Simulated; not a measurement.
# Au4Al4Ca4, PBEsol: a self-consistent calculation at fixed positions

Program: an electronic-structure code (development build), plane waves with its own PAW datasets. The cell is a known structure type with other elements put in, then strained and with its atoms displaced. It was generated, and needn't be a real material.

## Input

Lengths are in Å, energies in eV and positions fractional. Keys for the starting density, mixing and convergence are left out.

```yaml
crystal:
  lattice:
    - [7.352174, -0.000205, 0.000124]
    - [-0.000122, 4.404387, 0.000379]
    - [0.000134, 0.000686, 7.969042]
  atoms:
    - { symbol: Au, position: [0.789341, 0.239967, 0.389448] }
    - { symbol: Au, position: [0.717293, 0.743943, 0.887585] }
    - { symbol: Au, position: [0.284089, 0.247158, 0.116887] }
    - { symbol: Au, position: [0.206335, 0.754177, 0.609895] }
    - { symbol: Al, position: [0.142947, 0.260339, 0.433378] }
    - { symbol: Al, position: [0.353436, 0.764784, 0.926729] }
    - { symbol: Al, position: [0.647855, 0.250292, 0.066885] }
    - { symbol: Al, position: [0.850748, 0.755559, 0.565439] }
    - { symbol: Ca, position: [0.472659, 0.750058, 0.318372] }
    - { symbol: Ca, position: [0.021768, 0.247117, 0.828232] }
    - { symbol: Ca, position: [0.974442, 0.754003, 0.176397] }
    - { symbol: Ca, position: [0.524944, 0.254487, 0.682165] }
kpoints:
  mp_grid: { grid: [3, 4, 3], shift: [0.0, 0.0, 0.0] }
magnetization:
  spin_polarized: false
scf:
  occupations: { method: fermi_dirac }
  lower_state_search: "off"
hamiltonian:
  pseudopotentials: { kind: paw }
  xc: pbesol
basis:
  ecutwfc: 420
```

## Result

- Free energy: -61309.9048 eV per cell, -5109.1587 eV per atom (its zero depends on the PAW datasets)
- Energy extrapolated to zero smearing: -61309.7973 eV per cell
- Valence electrons: 128
- k-points at the start of the run: 19
- Spin: not polarised

Electrons near each atom are the smooth valence density's integral over a sphere (radii in Å: Au 1.40, Al 1.40, Ca 1.40). The spheres may overlap, only waves up to 11 Å⁻¹ are summed, and the values aren't ionic charges.

| Atom | Electrons |
|---|---|
| Au 1 | 17.97 |
| Au 2 | 17.96 |
| Au 3 | 17.95 |
| Au 4 | 17.96 |
| Al 5 | 2.09 |
| Al 6 | 2.03 |
| Al 7 | 2.05 |
| Al 8 | 2.09 |
| Ca 9 | 8.48 |
| Ca 10 | 8.48 |
| Ca 11 | 8.49 |
| Ca 12 | 8.48 |

Long-wave Fourier components of the smooth valence density, as the integral over the cell of the density times exp(-iG·r), in electrons:

| h k l | d, Å | Re | Im |
|---|---|---|---|
| 0 0 1 | 7.969 | 0.10 | -0.47 |
| 1 0 0 | 7.352 | 1.80 | 0.30 |
| 1 0 1 | 5.404 | -2.88 | 0.61 |
| 1 0 -1 | 5.404 | -0.63 | 0.14 |
| 0 1 0 | 4.404 | 1.25 | 0.02 |
| 0 0 2 | 3.985 | -5.01 | 0.26 |
| 0 1 1 | 3.855 | -14.9 | -1.01 |
| 0 1 -1 | 3.854 | 13.2 | 0.96 |
| 1 -1 0 | 3.778 | 0.90 | -0.72 |
| 1 1 0 | 3.778 | 0.61 | 0.17 |
| 2 0 0 | 3.676 | -25.0 | 0.04 |
| 1 0 2 | 3.503 | -44.1 | 0.64 |
| 1 0 -2 | 3.503 | 47.2 | 0.63 |
| 1 -1 -1 | 3.414 | 35.6 | -0.54 |

This state isn't known to be the ground state.
